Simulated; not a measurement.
# SrFeO2, PBE: a self-consistent calculation at fixed positions

Program: an electronic-structure code (development build), plane waves with its own PAW datasets. The cell is strained, with displaced atoms. It was generated, and needn't be a real material.

## Input

Lengths are in Å, energies in eV and positions fractional. Keys for the starting density, mixing and convergence are left out.

```yaml
crystal:
  lattice:
    - [3.946246, 0.009574, 0.004911]
    - [0.009574, 3.949145, 0.010347]
    - [0.004276, 0.009008, 3.425656]
  atoms:
    - { symbol: Sr, position: [0.491366, 0.505505, 0.525151] }
    - { symbol: Fe, position: [0.024133, 0.997909, 0.970219] }
    - { symbol: O, position: [0.522243, 0.919313, 0.966956] }
    - { symbol: O, position: [0.966873, 0.465583, 0.068511] }
kpoints:
  mp_grid: { grid: [5, 5, 5], shift: [0.5, 0.5, 0.0] }
magnetization:
  spin_polarized: true
scf:
  occupations: { method: fermi_dirac }
hamiltonian:
  pseudopotentials: { kind: paw }
  xc: pbe
basis:
  ecutwfc: 420
```

## Result

- Free energy: -9161.5694 eV per cell, -2290.3923 eV per atom (its zero depends on the PAW datasets)
- Energy extrapolated to zero smearing: -9161.5344 eV per cell
- Valence electrons: 38
- k-points at the start of the run: 63
- Spin: collinear
- Total spin moment of the cell: about 3.3 μB

Electrons near each atom are the smooth valence density's integral over a sphere (radii in Å: Sr 1.40, Fe 1.40, O 0.95). The spheres may overlap, only waves up to 11 Å⁻¹ are summed, and the values aren't ionic charges. The spin moments are the program's own, from other spheres that don't overlap.

| Atom | Electrons | Spin moment, μB |
|---|---|---|
| Sr 1 | 8.26 | 0.00 |
| Fe 2 | 15.83 | 2.76 |
| O 3 | 5.70 | 0.13 |
| O 4 | 5.67 | 0.14 |

Long-wave Fourier components of the smooth valence density, as its integral over the cell times exp(-iG·r), in electrons:

| h k l | d, Å | Re | Im |
|---|---|---|---|
| 0 1 0 | 3.949 | 6.17 | 1.77 |
| 1 0 0 | 3.946 | 6.48 | -0.50 |
| 0 0 1 | 3.426 | 15.6 | 2.06 |
| 1 1 0 | 2.798 | 7.17 | -4.77 |
| 1 -1 0 | 2.785 | 7.27 | 1.22 |
| 0 1 1 | 2.594 | 13.0 | 4.84 |
| 1 0 1 | 2.590 | 14.0 | -1.20 |
| 1 0 -1 | 2.584 | 12.9 | 1.16 |
| 0 1 -1 | 2.581 | 14.5 | -2.56 |
| 1 1 1 | 2.173 | 0.10 | -1.03 |
| 1 -1 -1 | 2.163 | 0.54 | -2.62 |
| 1 1 -1 | 2.161 | 0.30 | -6.45 |
| 1 -1 1 | 2.159 | 0.18 | 3.24 |
| 0 2 0 | 1.974 | 14.9 | 3.85 |

This state isn't known to be the ground state.
